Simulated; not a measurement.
# Ga4BeV2, r2SCAN: a self-consistent calculation at fixed positions

Program: an electronic-structure code (development build), plane waves with its own PAW datasets. The cell is a known structure type with other elements put in, then strained and with its atoms displaced. It was generated, and needn't be a real material.

## Input

Lengths are in Å, energies in eV and positions fractional. Keys for the starting density, mixing and convergence are left out.

```yaml
crystal:
  lattice:
    - [-0.001383, -0.004759, 4.973636]
    - [3.125693, -3.124781, 2.488941]
    - [3.129145, 3.12685, -2.49068]
  atoms:
    - { symbol: Ga, position: [0.319299, 0.959914, 0.599535] }
    - { symbol: Ga, position: [0.283484, 0.416589, 0.002726] }
    - { symbol: Ga, position: [0.710634, 0.029328, 0.414904] }
    - { symbol: Ga, position: [0.716314, 0.604102, 0.002633] }
    - { symbol: Be, position: [0.992486, 0.037634, 0.978156] }
    - { symbol: V, position: [0.768495, 0.466604, 0.469087] }
    - { symbol: V, position: [0.252994, 0.481878, 0.521121] }
kpoints:
  mp_grid: { grid: [5, 4, 4], shift: [0.5, 0.0, 0.0] }
magnetization:
  spin_polarized: false
scf:
  occupations: { method: fermi_dirac }
  lower_state_search: "off"
hamiltonian:
  pseudopotentials: { kind: paw }
  xc: r2scan
basis:
  ecutwfc: 500
```

## Result

- Free energy: -21087.1247 eV per cell, -3012.4464 eV per atom (its zero depends on the PAW datasets)
- Energy extrapolated to zero smearing: -21087.0680 eV per cell
- Valence electrons: 80
- k-points at the start of the run: 42
- Spin: not polarised

Electrons near each atom are the smooth valence density's integral over a sphere (radii in Å: Ga 1.40, Be 1.31, V 1.40). The spheres may overlap, only waves up to 11 Å⁻¹ are summed, and the values aren't ionic charges.

| Atom | Electrons |
|---|---|
| Ga 1 | 12.48 |
| Ga 2 | 12.48 |
| Ga 3 | 12.55 |
| Ga 4 | 12.49 |
| Be 5 | 1.40 |
| V 6 | 12.68 |
| V 7 | 12.68 |

Long-wave Fourier components of the smooth valence density, as its integral over the cell times exp(-iG·r), in electrons:

| h k l | d, Å | Re | Im |
|---|---|---|---|
| 0 0 1 | 4.421 | -16.1 | -0.04 |
| 0 1 0 | 4.419 | -16.5 | -1.78 |
| 1 1 -1 | 3.895 | -12.6 | 0.43 |
| 1 0 -1 | 3.894 | -12.5 | 0.49 |
| 1 1 0 | 3.892 | -9.28 | 0.47 |
| 1 0 0 | 3.887 | -9.31 | 0.63 |
| 0 1 1 | 3.127 | -15.8 | 4.69 |
| 0 1 -1 | 3.123 | -11.0 | 1.76 |
| 2 1 -1 | 2.487 | 18.5 | -2.53 |
| 1 0 -2 | 2.439 | 13.6 | -0.85 |
| 1 1 -2 | 2.439 | 3.50 | 0.32 |
| 1 2 0 | 2.438 | 14.2 | -2.04 |
| 1 2 -1 | 2.437 | 1.64 | -2.18 |
| 1 -1 -1 | 2.437 | 14.8 | 0.10 |

This state isn't known to be the ground state.
